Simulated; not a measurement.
# SbAg3, revPBE: a self-consistent calculation at fixed positions

Program: an electronic-structure code (development build), plane waves with its own PAW datasets. The cell is strained, with displaced atoms. It was generated, and needn't be a real material.

## Input

Lengths are in Å, energies in eV and positions fractional. Keys for the starting density, mixing and convergence are left out.

```yaml
crystal:
  lattice:
    - [3.022628, -0.05964, 0.03032]
    - [-0.095726, 5.022108, 0.01749]
    - [0.052556, 0.018889, 5.306858]
  atoms:
    - { symbol: Sb, position: [0.014916, 0.012264, 0.977064] }
    - { symbol: Ag, position: [0.542991, 0.993733, 0.490705] }
    - { symbol: Ag, position: [0.96293, 0.516592, 0.628726] }
    - { symbol: Ag, position: [0.452222, 0.501597, 0.123832] }
kpoints:
  mp_grid: { grid: [6, 4, 4], shift: [0.5, 0.5, 0.0] }
magnetization:
  spin_polarized: false
scf:
  occupations: { method: fermi_dirac }
  lower_state_search: "off"
hamiltonian:
  pseudopotentials: { kind: paw }
  xc: revpbe
basis:
  ecutwfc: 420
```

## Result

- Free energy: -29278.8191 eV per cell, -7319.7048 eV per atom (its zero depends on the PAW datasets)
- Energy extrapolated to zero smearing: -29278.7900 eV per cell
- Valence electrons: 72
- k-points at the start of the run: 48
- Spin: not polarised

Electrons near each atom are the smooth valence density's integral over a sphere (radii in Å: Sb 1.40, Ag 1.40). The spheres may overlap, only waves up to 11 Å⁻¹ are summed, and the values aren't ionic charges.

| Atom | Electrons |
|---|---|
| Sb 1 | 13.08 |
| Ag 2 | 18.01 |
| Ag 3 | 18.00 |
| Ag 4 | 18.01 |

Long-wave Fourier components of the smooth valence density, as its integral over the cell times exp(-iG·r), in electrons:

| h k l | d, Å | Re | Im |
|---|---|---|---|
| 0 0 1 | 5.306 | -3.93 | 1.16 |
| 0 1 0 | 5.019 | -4.15 | 1.57 |
| 0 1 1 | 3.660 | -5.32 | -1.89 |
| 0 1 -1 | 3.632 | -3.65 | -2.65 |
| 1 0 0 | 3.021 | -3.13 | 1.73 |
| 0 0 2 | 2.653 | 18.6 | -19.3 |
| 1 0 1 | 2.648 | -0.66 | 9.43 |
| 1 -1 0 | 2.634 | -2.85 | 3.04 |
| 1 0 -1 | 2.603 | 7.21 | -25.0 |
| 1 1 0 | 2.545 | -3.60 | 2.98 |
| 0 2 0 | 2.510 | 39.7 | -2.75 |
| 1 -1 1 | 2.372 | 35.3 | -10.9 |
| 0 1 2 | 2.353 | 18.4 | 23.3 |
| 1 -1 -1 | 2.346 | 25.3 | 13.5 |

This state isn't known to be the ground state.
